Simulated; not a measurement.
# Co4Ta2Ga2, PBE: a self-consistent calculation at fixed positions

Program: an electronic-structure code (development build), plane waves with its own PAW datasets. The cell is strained, with displaced atoms. It was generated, and needn't be a real material.

## Input

Lengths are in Å, energies in eV and positions fractional. Keys for the starting density, mixing and convergence are left out.

```yaml
crystal:
  lattice:
    - [-3.028507, 0.074717, 3.001306]
    - [3.069977, 0.043413, 3.042776]
    - [-0.031304, 6.021492, 0.11813]
  atoms:
    - { symbol: Co, position: [0.999587, 0.501107, 0.260913] }
    - { symbol: Co, position: [0.520803, 0.9868, 0.744483] }
    - { symbol: Co, position: [0.978831, 0.535322, 0.755107] }
    - { symbol: Co, position: [0.484558, 0.022065, 0.241194] }
    - { symbol: Ta, position: [0.01383, 0.018549, 0.492633] }
    - { symbol: Ta, position: [0.498226, 0.541248, 0.982366] }
    - { symbol: Ga, position: [0.968002, 0.99059, 0.018041] }
    - { symbol: Ga, position: [0.523459, 0.490259, 0.515559] }
kpoints:
  mp_grid: { grid: [4, 4, 3], shift: [0.5, 0.5, 0.0] }
magnetization:
  spin_polarized: false
scf:
  occupations: { method: fermi_dirac }
  lower_state_search: "off"
hamiltonian:
  pseudopotentials: { kind: paw }
  xc: pbe
basis:
  ecutwfc: 420
```

## Result

- Free energy: -47936.8933 eV per cell, -5992.1117 eV per atom (its zero depends on the PAW datasets)
- Energy extrapolated to zero smearing: -47936.7584 eV per cell
- Valence electrons: 120
- k-points at the start of the run: 24
- Spin: not polarised

Electrons near each atom are the smooth valence density's integral over a sphere (radii in Å: Co 1.39, Ta 1.40, Ga 1.40). The spheres may overlap, only waves up to 11 Å⁻¹ are summed, and the values aren't ionic charges.

| Atom | Electrons |
|---|---|
| Co 1 | 16.91 |
| Co 2 | 17.01 |
| Co 3 | 16.99 |
| Co 4 | 16.91 |
| Ta 5 | 11.30 |
| Ta 6 | 11.31 |
| Ga 7 | 12.37 |
| Ga 8 | 12.37 |

Long-wave Fourier components of the smooth valence density, as the integral over the cell of the density times exp(-iG·r), in electrons:

| h k l | d, Å | Re | Im |
|---|---|---|---|
| 0 0 1 | 6.018 | -0.32 | 0.55 |
| 0 1 0 | 4.322 | 0.41 | 3.78 |
| 1 0 0 | 4.262 | -0.07 | 5.28 |
| 0 1 1 | 3.545 | -0.88 | 1.16 |
| 1 0 1 | 3.537 | -1.75 | -2.31 |
| 0 1 -1 | 3.477 | 11.4 | 6.82 |
| 1 0 -1 | 3.421 | 8.08 | 4.28 |
| 1 -1 0 | 3.049 | -18.4 | -3.45 |
| 1 1 0 | 3.020 | -20.0 | 0.89 |
| 0 0 2 | 3.009 | -19.7 | -1.47 |
| 1 1 1 | 2.743 | -0.84 | 2.99 |
| 1 -1 1 | 2.732 | -1.07 | 4.87 |
| 1 -1 -1 | 2.708 | 1.21 | 3.10 |
| 1 1 -1 | 2.658 | 0.48 | 2.42 |

This state isn't known to be the ground state. Spin polarisation was switched off, and a magnetic state may lie much lower.
